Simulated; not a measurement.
# Ag4LuCa4As2, a composed functional: a self-consistent calculation at fixed positions

Program: an electronic-structure code (development build), plane waves with its own PAW datasets. The cell is a stack of two films. It was generated, and needn't be a real material.

## Input

Lengths are in Å, energies in eV and positions fractional. Keys for the starting density, mixing and convergence are left out.

```yaml
crystal:
  lattice:
    - [4.90239, 0.019645, -0.143056]
    - [2.451758, 7.909025, -0.042158]
    - [-0.226116, 0.028374, 7.866144]
  atoms:
    - { symbol: Ag, position: [0.581868, 0.496624, 0.164871] }
    - { symbol: Ag, position: [0.777538, 0.108859, 0.149773] }
    - { symbol: Ag, position: [0.441808, 0.892148, 0.153595] }
    - { symbol: Ag, position: [0.214716, 0.287657, 0.139707] }
    - { symbol: Lu, position: [0.978635, 0.710071, 0.160525] }
    - { symbol: Ca, position: [0.440339, 0.570844, 0.545647] }
    - { symbol: Ca, position: [0.864039, 0.67093, 0.807648] }
    - { symbol: Ca, position: [0.725536, 0.913992, 0.418652] }
    - { symbol: Ca, position: [0.066782, 0.286926, 0.595394] }
    - { symbol: As, position: [0.521966, 0.396323, 0.867088] }
    - { symbol: As, position: [0.215014, 0.914205, 0.712096] }
kpoints:
  mp_grid: { grid: [4, 3, 3], shift: [0.5, 0.5, 0.5] }
magnetization:
  spin_polarized: false
scf:
  occupations: { method: cold, width: 0.043 }
  lower_state_search: "off"
hamiltonian:
  pseudopotentials: { kind: paw }
  xc:
    exchange: { pbe: { weight: 1.0, kappa: 0.883, mu: 0.195 } }
    correlation: pbe
basis:
  ecutwfc: 420
```

## Result

- Free energy: -61923.0359 eV per cell, -5629.3669 eV per atom (its zero depends on the PAW datasets)
- Energy extrapolated to zero smearing: -61923.0357 eV per cell
- Valence electrons: 171
- k-points at the start of the run: 18
- Spin: not polarised

Electrons near each atom are the smooth valence density's integral over a sphere (radii in Å: Ag 1.40, Lu 1.40, Ca 1.40, As 1.40). The spheres may overlap, only waves up to 11 Å⁻¹ are summed, and the values aren't ionic charges.

| Atom | Electrons |
|---|---|
| Ag 1 | 18.10 |
| Ag 2 | 18.04 |
| Ag 3 | 18.18 |
| Ag 4 | 17.95 |
| Lu 5 | 22.97 |
| Ca 6 | 8.50 |
| Ca 7 | 8.51 |
| Ca 8 | 8.66 |
| Ca 9 | 8.34 |
| As 10 | 13.97 |
| As 11 | 13.88 |

Long-wave Fourier components of the smooth valence density, as its integral over the cell times exp(-iG·r), in electrons:

| h k l | d, Å | Re | Im |
|---|---|---|---|
| 0 1 0 | 7.899 | -5.81 | 11.2 |
| 0 0 1 | 7.856 | 39.1 | -42.1 |
| 0 1 1 | 5.591 | -4.08 | -10.6 |
| 0 1 -1 | 5.549 | -10.8 | 1.32 |
| 1 1 0 | 4.683 | 4.82 | 6.66 |
| 1 0 0 | 4.671 | -7.91 | 1.78 |
| 1 0 -1 | 4.120 | -21.6 | 4.24 |
| 1 1 -1 | 4.120 | -16.6 | -3.19 |
| 0 2 0 | 3.950 | -2.87 | 17.6 |
| 1 1 1 | 3.932 | 14.0 | 26.0 |
| 0 0 2 | 3.928 | -33.5 | -66.3 |
| 1 0 1 | 3.917 | 9.98 | 7.60 |
| 1 2 0 | 3.594 | -15.4 | -13.8 |
| 1 -1 0 | 3.578 | 16.9 | -10.6 |

This state isn't known to be the ground state.
